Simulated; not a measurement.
# Hg2Tl4S8, a composed functional: a self-consistent calculation at fixed positions

Program: an electronic-structure code (development build), plane waves with its own PAW datasets. The cell is a known structure type with other elements put in, then strained and with its atoms displaced. It was generated, and needn't be a real material.

## Input

Lengths are in Å, energies in eV and positions fractional. Keys for the starting density, mixing and convergence are left out.

```yaml
crystal:
  lattice:
    - [0.060583, 3.996405, -0.007241]
    - [6.523903, -1.892481, 0.040883]
    - [-0.459085, 2.013328, -12.508803]
  atoms:
    - { symbol: Hg, position: [0.934216, 0.019951, 0.986844] }
    - { symbol: Hg, position: [0.006285, 0.496299, 0.505276] }
    - { symbol: Tl, position: [0.247491, 0.108761, 0.640395] }
    - { symbol: Tl, position: [0.79019, 0.88902, 0.368427] }
    - { symbol: Tl, position: [0.374322, 0.605106, 0.857882] }
    - { symbol: Tl, position: [0.671368, 0.395115, 0.142627] }
    - { symbol: S, position: [0.719316, 0.346523, 0.940289] }
    - { symbol: S, position: [0.387137, 0.723886, 0.047211] }
    - { symbol: S, position: [0.941596, 0.82097, 0.826609] }
    - { symbol: S, position: [0.004863, 0.170168, 0.171192] }
    - { symbol: S, position: [0.648449, 0.759908, 0.540334] }
    - { symbol: S, position: [0.353432, 0.166789, 0.446827] }
    - { symbol: S, position: [0.890061, 0.440552, 0.687181] }
    - { symbol: S, position: [0.106077, 0.62853, 0.333205] }
kpoints:
  mp_grid: { grid: [5, 3, 2], shift: [0.5, 0.0, 0.5] }
magnetization:
  spin_polarized: false
scf:
  occupations: { method: fermi_dirac }
  lower_state_search: "off"
hamiltonian:
  pseudopotentials: { kind: paw }
  xc:
    exchange: { pbe: { weight: 1.0, kappa: 0.619, mu: 0.1865 } }
    correlation: pbesol
basis:
  ecutwfc: 420
```

## Result

- Free energy: -80302.9688 eV per cell, -5735.9263 eV per atom (its zero depends on the PAW datasets)
- Energy extrapolated to zero smearing: -80302.8599 eV per cell
- Valence electrons: 140
- k-points at the start of the run: 15
- Spin: not polarised

Electrons near each atom are the smooth valence density's integral over a sphere (radii in Å: Hg 1.40, Tl 1.40, S 1.32). The spheres may overlap, only waves up to 11 Å⁻¹ are summed, and the values aren't ionic charges.

| Atom | Electrons |
|---|---|
| Hg 1 | 18.67 |
| Hg 2 | 18.76 |
| Tl 3 | 11.20 |
| Tl 4 | 11.38 |
| Tl 5 | 11.39 |
| Tl 6 | 11.30 |
| S 7 | 5.21 |
| S 8 | 5.22 |
| S 9 | 5.43 |
| S 10 | 5.31 |
| S 11 | 5.35 |
| S 12 | 5.22 |
| S 13 | 5.24 |
| S 14 | 5.35 |

Long-wave Fourier components of the smooth valence density, as its integral over the cell times exp(-iG·r), in electrons:

| h k l | d, Å | Re | Im |
|---|---|---|---|
| 0 0 1 | 12.502 | -0.66 | 3.01 |
| 0 1 0 | 6.545 | -5.02 | 0.95 |
| 0 0 2 | 6.251 | 31.9 | 3.86 |
| 0 1 -1 | 5.909 | 15.1 | -1.29 |
| 0 1 1 | 5.695 | 10.3 | -4.61 |
| 0 1 -2 | 4.625 | 26.6 | -4.14 |
| 0 1 2 | 4.423 | -20.9 | 3.18 |
| 0 0 3 | 4.167 | -2.41 | 2.33 |
| 1 0 0 | 3.815 | 25.1 | 8.90 |
| 1 0 1 | 3.804 | 6.40 | 8.14 |
| 1 -1 1 | 3.754 | 16.3 | 11.9 |
| 1 -1 0 | 3.736 | 7.10 | 5.41 |
| 0 1 -3 | 3.589 | 36.9 | -0.18 |
| 1 0 -1 | 3.511 | -20.1 | 9.07 |

This state isn't known to be the ground state.
